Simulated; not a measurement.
# Tl8Rb2Au2, r2SCAN: a self-consistent calculation at fixed positions

Program: an electronic-structure code (development build), plane waves with its own PAW datasets. The cell is a known structure type with other elements put in, then strained and with its atoms displaced. It was generated, and needn't be a real material.

## Input

Lengths are in Å, energies in eV and positions fractional. Keys for the starting density, mixing and convergence are left out.

```yaml
crystal:
  lattice:
    - [-0.115312, 6.155137, 0.061157]
    - [1.447259, -3.040555, 6.313468]
    - [9.95836, -0.190689, 0.026494]
  atoms:
    - { symbol: Tl, position: [0.326174, 0.043109, 0.141136] }
    - { symbol: Tl, position: [0.780819, 0.965802, 0.354483] }
    - { symbol: Tl, position: [0.710826, 0.964687, 0.855846] }
    - { symbol: Tl, position: [0.204187, 0.032761, 0.646797] }
    - { symbol: Rb, position: [0.71853, 0.499634, 0.74522] }
    - { symbol: Rb, position: [0.276108, 0.511983, 0.244402] }
    - { symbol: Tl, position: [0.165709, 0.366129, 0.941352] }
    - { symbol: Tl, position: [0.289927, 0.615564, 0.570561] }
    - { symbol: Tl, position: [0.826546, 0.630324, 0.069488] }
    - { symbol: Tl, position: [0.691546, 0.373503, 0.43418] }
    - { symbol: Au, position: [0.996326, 0.010831, 0.998074] }
    - { symbol: Au, position: [0.517734, 0.016348, 0.503462] }
kpoints:
  mp_grid: { grid: [3, 3, 2], shift: [0.0, 0.0, 0.0] }
magnetization:
  spin_polarized: false
scf:
  occupations: { method: gaussian, width: 0.0108 }
  lower_state_search: "off"
hamiltonian:
  pseudopotentials: { kind: paw }
  xc: r2scan
basis:
  ecutwfc: 500
```

## Result

- Free energy: -124542.3074 eV per cell, -10378.5256 eV per atom (its zero depends on the PAW datasets)
- Energy extrapolated to zero smearing: -124542.3072 eV per cell
- Valence electrons: 160
- k-points at the start of the run: 10
- Spin: not polarised

Electrons near each atom are the smooth valence density's integral over a sphere (radii in Å: Tl 1.40, Rb 1.40, Au 1.40). The spheres may overlap, only waves up to 11 Å⁻¹ are summed, and the values aren't ionic charges.

| Atom | Electrons |
|---|---|
| Tl 1 | 11.42 |
| Tl 2 | 11.38 |
| Tl 3 | 11.69 |
| Tl 4 | 11.34 |
| Rb 5 | 7.49 |
| Rb 6 | 7.50 |
| Tl 7 | 11.60 |
| Tl 8 | 11.35 |
| Tl 9 | 11.43 |
| Tl 10 | 11.56 |
| Au 11 | 18.88 |
| Au 12 | 18.46 |

Long-wave Fourier components of the smooth valence density, as its integral over the cell times exp(-iG·r), in electrons:

| h k l | d, Å | Re | Im |
|---|---|---|---|
| 0 0 1 | 9.716 | 0.70 | 0.38 |
| 0 1 0 | 6.339 | 31.4 | -3.48 |
| 0 1 1 | 5.931 | 1.18 | 1.32 |
| 1 0 0 | 5.578 | -0.98 | 3.15 |
| 1 -1 0 | 5.491 | 6.06 | 2.22 |
| 1 -1 -1 | 5.073 | 42.5 | 0.09 |
| 1 0 1 | 4.964 | 41.8 | 0.83 |
| 0 0 2 | 4.858 | 35.8 | -2.50 |
| 0 1 -1 | 4.849 | 0.85 | -0.51 |
| 1 0 -1 | 4.721 | 34.6 | -3.66 |
| 1 -1 1 | 4.533 | 33.5 | 3.86 |
| 0 1 2 | 4.337 | 26.1 | -2.51 |
| 1 -1 -2 | 3.901 | 27.6 | -0.42 |
| 1 0 2 | 3.773 | -28.2 | 2.47 |

This state isn't known to be the ground state.
